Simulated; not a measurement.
# GaPSb2In2, r2SCAN: a self-consistent calculation at fixed positions

Program: an electronic-structure code (development build), plane waves with its own PAW datasets. The cell is a stack of two films. It was generated, and needn't be a real material.

## Input

Lengths are in Å, energies in eV and positions fractional. Keys for the starting density, mixing and convergence are left out.

```yaml
crystal:
  lattice:
    - [4.338766, -0.002068, -0.031066]
    - [2.167592, 3.695822, 0.035783]
    - [-0.089638, 0.170974, 12.04229]
  atoms:
    - { symbol: Ga, position: [0.090305, 0.9299, 0.176746] }
    - { symbol: P, position: [0.042867, 0.973208, 0.031263] }
    - { symbol: Sb, position: [0.990147, 0.661698, 0.459224] }
    - { symbol: Sb, position: [0.309071, 0.000339, 0.807013] }
    - { symbol: In, position: [0.652134, 0.336398, 0.371703] }
    - { symbol: In, position: [0.977535, 0.677123, 0.731848] }
kpoints:
  mp_grid: { grid: [5, 5, 2], shift: [0.5, 0.5, 0.0] }
magnetization:
  spin_polarized: false
scf:
  occupations: { method: cold, width: 0.1798 }
  lower_state_search: "off"
hamiltonian:
  pseudopotentials: { kind: paw }
  xc: r2scan
basis:
  ecutwfc: 500
```

## Result

- Free energy: -28765.8018 eV per cell, -4794.3003 eV per atom (its zero depends on the PAW datasets)
- Energy extrapolated to zero smearing: -28765.8029 eV per cell
- Valence electrons: 74
- k-points at the start of the run: 26
- Spin: not polarised

Electrons near each atom are the smooth valence density's integral over a sphere (radii in Å: Ga 1.40, P 1.39, Sb 1.40, In 1.40). The spheres may overlap, only waves up to 11 Å⁻¹ are summed, and the values aren't ionic charges.

| Atom | Electrons |
|---|---|
| Ga 1 | 12.52 |
| P 2 | 5.05 |
| Sb 3 | 13.21 |
| Sb 4 | 13.24 |
| In 5 | 11.55 |
| In 6 | 11.61 |

Long-wave Fourier components of the smooth valence density, as its integral over the cell times exp(-iG·r), in electrons:

| h k l | d, Å | Re | Im |
|---|---|---|---|
| 0 0 1 | 12.038 | -8.63 | 0.97 |
| 0 0 2 | 6.019 | -13.0 | 12.4 |
| 0 0 3 | 4.013 | -15.0 | -27.6 |
| 1 0 0 | 3.743 | 21.4 | -6.59 |
| 1 1 0 | 3.740 | 6.57 | 5.27 |
| 0 1 0 | 3.696 | 7.94 | 13.8 |
| 1 0 -1 | 3.601 | -10.7 | -10.1 |
| 1 1 1 | 3.574 | 8.74 | -35.6 |
| 1 1 -1 | 3.570 | 2.49 | 8.98 |
| 0 1 1 | 3.561 | 11.5 | -0.07 |
| 1 0 1 | 3.547 | 5.37 | -13.7 |
| 0 1 -1 | 3.506 | 25.1 | -3.55 |
| 1 0 -2 | 3.217 | 5.28 | 19.4 |
| 0 1 2 | 3.190 | -3.28 | -8.95 |

This state isn't known to be the ground state.
